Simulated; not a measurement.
# K2PtSe2, a composed functional: a self-consistent calculation at fixed positions

Program: an electronic-structure code (development build), plane waves with its own PAW datasets. The cell is a known structure type with other elements put in, then strained and with its atoms displaced. It was generated, and needn't be a real material.

## Input

Lengths are in Å, energies in eV and positions fractional. Keys for the starting density, mixing and convergence are left out.

```yaml
crystal:
  lattice:
    - [-0.049664, -0.046264, 3.657332]
    - [4.638924, -3.638462, 1.809473]
    - [4.642289, 3.577187, -1.939097]
  atoms:
    - { symbol: K, position: [0.581989, 0.647496, 0.75061] }
    - { symbol: K, position: [0.558605, 0.304958, 0.33098] }
    - { symbol: Pt, position: [0.995062, 1.4e-05, 0.010216] }
    - { symbol: Se, position: [0.595359, 0.79251, 0.160751] }
    - { symbol: Se, position: [0.238072, 0.223617, 0.787117] }
kpoints:
  mp_grid: { grid: [6, 3, 3], shift: [0.5, 0.5, 0.5] }
magnetization:
  spin_polarized: false
scf:
  occupations: { method: fermi_dirac, width: 0.1328 }
  lower_state_search: "off"
hamiltonian:
  pseudopotentials: { kind: paw }
  xc: { exchange: b88, correlation: lda }
basis:
  ecutwfc: 420
```

## Result

- Free energy: -26818.4492 eV per cell, -5363.6898 eV per atom (its zero depends on the PAW datasets)
- Energy extrapolated to zero smearing: -26818.4462 eV per cell
- Valence electrons: 68
- k-points at the start of the run: 27
- Spin: not polarised

Electrons near each atom are the smooth valence density's integral over a sphere (radii in Å: K 1.40, Pt 1.40, Se 1.40). The spheres may overlap, only waves up to 11 Å⁻¹ are summed, and the values aren't ionic charges.

| Atom | Electrons |
|---|---|
| K 1 | 7.95 |
| K 2 | 7.90 |
| Pt 3 | 17.71 |
| Se 4 | 16.03 |
| Se 5 | 15.40 |

Long-wave Fourier components of the smooth valence density, as the integral over the cell of the density times exp(-iG·r), in electrons:

| h k l | d, Å | Re | Im |
|---|---|---|---|
| 0 1 0 | 5.710 | 14.7 | -1.35 |
| 0 0 1 | 5.635 | 22.7 | 1.75 |
| 0 1 1 | 4.639 | 30.9 | 3.09 |
| 0 1 -1 | 3.584 | 3.37 | 9.53 |
| 1 0 -1 | 3.434 | -6.60 | -7.90 |
| 1 1 0 | 3.369 | -4.05 | -11.5 |
| 1 1 -1 | 3.291 | -2.53 | 0.44 |
| 1 0 0 | 3.223 | -6.61 | 0.07 |
| 0 2 0 | 2.855 | -13.9 | 0.39 |
| 0 2 1 | 2.854 | 20.1 | -0.17 |
| 0 1 2 | 2.826 | 28.5 | -1.04 |
| 0 0 2 | 2.817 | -11.1 | -1.94 |
| 1 0 -2 | 2.708 | 10.7 | 0.78 |
| 1 -1 -1 | 2.686 | 10.8 | -3.17 |

This state isn't known to be the ground state.
